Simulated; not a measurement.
# In2Fe2O6, r2SCAN: a self-consistent calculation at fixed positions

Program: an electronic-structure code (development build), plane waves with its own PAW datasets. The cell is disordered. It was generated, and needn't be a real material.

## Input

Lengths are in Å, energies in eV and positions fractional. Keys for the starting density, mixing and convergence are left out.

```yaml
crystal:
  lattice:
    - [5.563146, -0.722334, -0.519179]
    - [1.081714, 3.814885, -0.158543]
    - [0.568537, 0.045682, 5.602629]
  atoms:
    - { symbol: In, position: [0.442029, 0.844347, 0.659392] }
    - { symbol: In, position: [0.17661, 0.893857, 0.216676] }
    - { symbol: Fe, position: [0.132684, 0.403317, 0.860173] }
    - { symbol: Fe, position: [0.846864, 0.379201, 0.465717] }
    - { symbol: O, position: [0.506288, 0.186919, 0.091045] }
    - { symbol: O, position: [0.600465, 0.794061, 0.262838] }
    - { symbol: O, position: [0.435849, 0.388112, 0.385383] }
    - { symbol: O, position: [0.860863, 0.876979, 0.678302] }
    - { symbol: O, position: [0.626551, 0.306019, 0.802563] }
    - { symbol: O, position: [0.771504, 0.465855, 0.065994] }
kpoints:
  mp_grid: { grid: [3, 5, 3], shift: [0.0, 0.5, 0.0] }
magnetization:
  spin_polarized: false
scf:
  occupations: { method: fermi_dirac }
  lower_state_search: "off"
hamiltonian:
  pseudopotentials: { kind: paw }
  xc: r2scan
basis:
  ecutwfc: 500
```

## Result

- Free energy: -23581.8519 eV per cell, -2358.1852 eV per atom (its zero depends on the PAW datasets)
- Energy extrapolated to zero smearing: -23581.6620 eV per cell
- Valence electrons: 94
- k-points at the start of the run: 23
- Spin: not polarised

Electrons near each atom are the smooth valence density's integral over a sphere (radii in Å: In 1.40, Fe 1.40, O 0.95). The spheres may overlap, only waves up to 11 Å⁻¹ are summed, and the values aren't ionic charges.

| Atom | Electrons |
|---|---|
| In 1 | 11.34 |
| In 2 | 11.32 |
| Fe 3 | 15.10 |
| Fe 4 | 15.13 |
| O 5 | 5.36 |
| O 6 | 5.43 |
| O 7 | 5.46 |
| O 8 | 5.43 |
| O 9 | 5.44 |
| O 10 | 5.34 |

Long-wave Fourier components of the smooth valence density, as its integral over the cell times exp(-iG·r), in electrons:

| h k l | d, Å | Re | Im |
|---|---|---|---|
| 0 0 1 | 5.631 | -3.95 | 2.43 |
| 1 0 0 | 5.570 | -1.90 | 2.56 |
| 1 0 1 | 3.976 | 2.79 | -7.99 |
| 1 0 -1 | 3.945 | 0.27 | -14.0 |
| 0 1 0 | 3.924 | -11.1 | -8.17 |
| 1 1 0 | 3.461 | -3.30 | -13.3 |
| 0 1 -1 | 3.228 | -4.50 | 0.53 |
| 0 1 1 | 3.211 | 2.63 | -8.67 |
| 1 -1 0 | 3.003 | -15.2 | -2.62 |
| 1 1 -1 | 2.949 | -0.47 | 21.7 |
| 1 1 1 | 2.948 | -13.6 | 0.57 |
| 0 0 2 | 2.816 | -6.43 | 3.26 |
| 2 0 0 | 2.785 | -0.47 | -1.71 |
| 1 -1 1 | 2.659 | -11.5 | -4.42 |

This state isn't known to be the ground state.
